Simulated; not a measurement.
# Cl4Se4Nb2, a composed functional: a self-consistent calculation at fixed positions

Program: an electronic-structure code (development build), plane waves with its own PAW datasets. The cell matches entry 1522780 of the Crystallography Open Database, at 1.044 times its volume per atom.

## Input

Lengths are in Å, energies in eV and positions fractional. Keys for the starting density, mixing and convergence are left out.

```yaml
crystal:
  lattice:
    - [6.441992, 0.0, 0.0]
    - [-3.216614, 5.800542, 0.0]
    - [-2.681766, 1.813446, 6.616667]
  atoms:
    - { symbol: Cl, position: [0.5747, 0.3522, 0.2157] }
    - { symbol: Cl, position: [0.4253, 0.6478, 0.7843] }
    - { symbol: Se, position: [0.9165, 0.1049, 0.6679] }
    - { symbol: Se, position: [0.0835, 0.8951, 0.3321] }
    - { symbol: Cl, position: [0.1603, 0.5113, 0.2164] }
    - { symbol: Cl, position: [0.8397, 0.4887, 0.7836] }
    - { symbol: Se, position: [0.2673, 0.0465, 0.8542] }
    - { symbol: Se, position: [0.7327, 0.9535, 0.1458] }
    - { symbol: Nb, position: [0.129, 0.2601, 0.9997] }
    - { symbol: Nb, position: [0.871, 0.7399, 0.0003] }
kpoints:
  mp_grid: { grid: [3, 3, 3], shift: [0.5, 0.5, 0.5] }
magnetization:
  spin_polarized: false
scf:
  occupations: { method: cold, width: 0.02 }
  lower_state_search: "off"
hamiltonian:
  pseudopotentials: { kind: paw }
  xc: { exchange: r2scan, correlation: pbe }
basis:
  ecutwfc: 500
```

## Result

- Free energy: -35382.5722 eV per cell, -3538.2572 eV per atom (its zero depends on the PAW datasets)
- Energy extrapolated to zero smearing: -35382.5722 eV per cell
- Valence electrons: 118
- k-points at the start of the run: 14
- Spin: not polarised

Electrons near each atom are the smooth valence density's integral over a sphere (radii in Å: Cl 1.28, Se 1.40, Nb 1.40). The spheres may overlap, only waves up to 11 Å⁻¹ are summed, and the values aren't ionic charges.

| Atom | Electrons |
|---|---|
| Cl 1 | 6.27 |
| Cl 2 | 6.27 |
| Se 3 | 15.09 |
| Se 4 | 15.09 |
| Cl 5 | 6.26 |
| Cl 6 | 6.26 |
| Se 7 | 15.12 |
| Se 8 | 15.12 |
| Nb 9 | 11.15 |
| Nb 10 | 11.15 |

Long-wave Fourier components of the smooth valence density, as the integral over the cell of the density times exp(-iG·r), in electrons:

| h k l | d, Å | Re | Im |
|---|---|---|---|
| 0 0 1 | 6.617 | 30.5 | 0.00 |
| 0 1 0 | 5.594 | 29.4 | 0.00 |
| 1 0 0 | 5.500 | 31.3 | 0.00 |
| 1 -1 -1 | 5.291 | 13.4 | 0.00 |
| 1 -1 0 | 5.061 | 24.3 | 0.00 |
| 0 1 1 | 4.968 | 13.5 | 0.00 |
| 1 0 -1 | 4.767 | -6.19 | 0.00 |
| 1 0 1 | 3.841 | 4.06 | 0.00 |
| 0 1 -1 | 3.805 | -11.3 | 0.00 |
| 1 -1 -2 | 3.579 | -32.6 | 0.00 |
| 1 -1 1 | 3.370 | 5.89 | 0.00 |
| 1 1 0 | 3.316 | 6.26 | 0.00 |
| 1 -2 -1 | 3.309 | 3.99 | 0.00 |
| 0 0 2 | 3.308 | -17.5 | 0.00 |

This state isn't known to be the ground state.
